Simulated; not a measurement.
# IrSe, r2SCAN: a self-consistent calculation at fixed positions

Program: an electronic-structure code (development build), plane waves with its own PAW datasets. The cell is a known structure type with other elements put in, then strained and with its atoms displaced. It was generated, and needn't be a real material.

## Input

Lengths are in Å, energies in eV and positions fractional. Keys for the starting density, mixing and convergence are left out.

```yaml
crystal:
  lattice:
    - [-0.021555, 2.703736, 2.706101]
    - [2.570323, 0.033267, 2.651279]
    - [2.608121, 2.686712, -0.004531]
  atoms:
    - { symbol: Ir, position: [0.473108, 0.494568, 0.54698] }
    - { symbol: Se, position: [0.092691, 0.863968, 0.009228] }
kpoints:
  mp_grid: { grid: [6, 6, 6], shift: [0.0, 0.0, 0.0] }
magnetization:
  spin_polarized: false
scf:
  occupations: { method: methfessel_paxton, width: 0.0833 }
  lower_state_search: "off"
hamiltonian:
  pseudopotentials: { kind: paw }
  xc: r2scan
basis:
  ecutwfc: 500
```

## Result

- Free energy: -17425.4691 eV per cell, -8712.7346 eV per atom (its zero depends on the PAW datasets)
- Energy extrapolated to zero smearing: -17425.4687 eV per cell
- Valence electrons: 33
- k-points at the start of the run: 112
- Spin: not polarised

Electrons near each atom are the smooth valence density's integral over a sphere (radii in Å: Ir 1.40, Se 1.40). The spheres may overlap, only waves up to 11 Å⁻¹ are summed, and the values aren't ionic charges.

| Atom | Electrons |
|---|---|
| Ir 1 | 16.11 |
| Se 2 | 15.47 |

Long-wave Fourier components of the smooth valence density, as its integral over the cell times exp(-iG·r), in electrons:

| h k l | d, Å | Re | Im |
|---|---|---|---|
| 1 0 0 | 3.098 | -0.92 | -7.90 |
| 0 0 1 | 3.073 | 1.17 | 2.40 |
| 1 1 1 | 3.064 | 0.53 | 3.33 |
| 0 1 0 | 3.014 | -2.90 | 7.95 |
| 1 1 0 | 2.680 | 18.2 | 4.46 |
| 1 0 1 | 2.678 | 16.8 | -7.05 |
| 0 1 1 | 2.599 | 15.1 | 4.66 |
| 2 1 1 | 1.913 | 12.2 | -2.25 |
| 1 0 -1 | 1.887 | 10.9 | -1.33 |
| 0 1 -1 | 1.877 | 9.25 | 7.39 |
| 1 1 2 | 1.871 | 11.9 | -0.82 |
| 1 -1 0 | 1.859 | 5.87 | -6.42 |
| 1 2 1 | 1.845 | 8.33 | 5.95 |
| 2 1 0 | 1.629 | 2.56 | -3.34 |

This state isn't known to be the ground state.
